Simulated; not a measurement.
# Pd2Ca, HSE06: a self-consistent calculation at fixed positions

Program: an electronic-structure code (development build), plane waves with its own PAW datasets. The cell is a known structure type with other elements put in, at an estimated volume. It was generated, and needn't be a real material.

## Input

Lengths are in Å, energies in eV and positions fractional. Keys for the starting density, mixing and convergence are left out.

```yaml
crystal:
  lattice:
    - [0.0, 4.036063, 0.0]
    - [4.036063, 0.0, 0.0]
    - [2.018032, 2.018032, -4.702144]
  atoms:
    - { symbol: Pd, position: [0.75, 0.25, 0.5] }
    - { symbol: Pd, position: [0.25, 0.75, 0.5] }
    - { symbol: Ca, position: [0.0, 0.0, 0.0] }
kpoints:
  mp_grid: { grid: [3, 3, 3], shift: [0, 0, 0] }
magnetization:
  spin_polarized: false
scf:
  occupations: { method: gaussian, width: 0.0274 }
hamiltonian:
  pseudopotentials: { kind: paw }
  xc: hse06
basis:
  ecutwfc: 420
```

## Result

The hybrid ran on the mesh above. Its free energy and density were then corrected to a 5×5×4 mesh, by adding the change that a PBE run showed between the two meshes.

- Free energy: -15769.3602 eV per cell, -5256.4534 eV per atom (its zero depends on the PAW datasets)
- Valence electrons: 46
- k-points at the start of the run: 6
- Spin: not polarised

Electrons near each atom are the smooth valence density's integral over a sphere (radii in Å: Pd 1.40, Ca 1.40). The spheres may overlap, only waves up to 11 Å⁻¹ are summed, and the values aren't ionic charges.

| Atom | Electrons |
|---|---|
| Pd 1 | 17.21 |
| Pd 2 | 17.21 |
| Ca 3 | 8.34 |

Long-wave Fourier components of the smooth valence density, as its integral over the cell times exp(-iG·r), in electrons:

| h k l | d, Å | Re | Im |
|---|---|---|---|
| 0 0 1 | 4.702 | -22.7 | 0.00 |
| 0 1 0 | 3.709 | 6.47 | 0.00 |
| 1 0 0 | 3.709 | 6.47 | 0.00 |
| 0 1 1 | 3.709 | 6.47 | 0.00 |
| 1 0 1 | 3.709 | 6.47 | 0.00 |
| 1 1 1 | 2.854 | -17.0 | 0.00 |
| 1 -1 0 | 2.854 | -17.0 | 0.00 |
| 0 1 2 | 2.476 | 4.64 | 0.00 |
| 0 1 -1 | 2.476 | 4.64 | 0.00 |
| 1 0 2 | 2.476 | 4.64 | 0.00 |
| 1 0 -1 | 2.476 | 4.64 | 0.00 |
| 1 1 0 | 2.440 | 23.9 | 0.00 |
| 1 1 2 | 2.440 | 23.9 | 0.00 |
| 1 -1 1 | 2.440 | 23.9 | 0.00 |

This state isn't known to be the ground state.
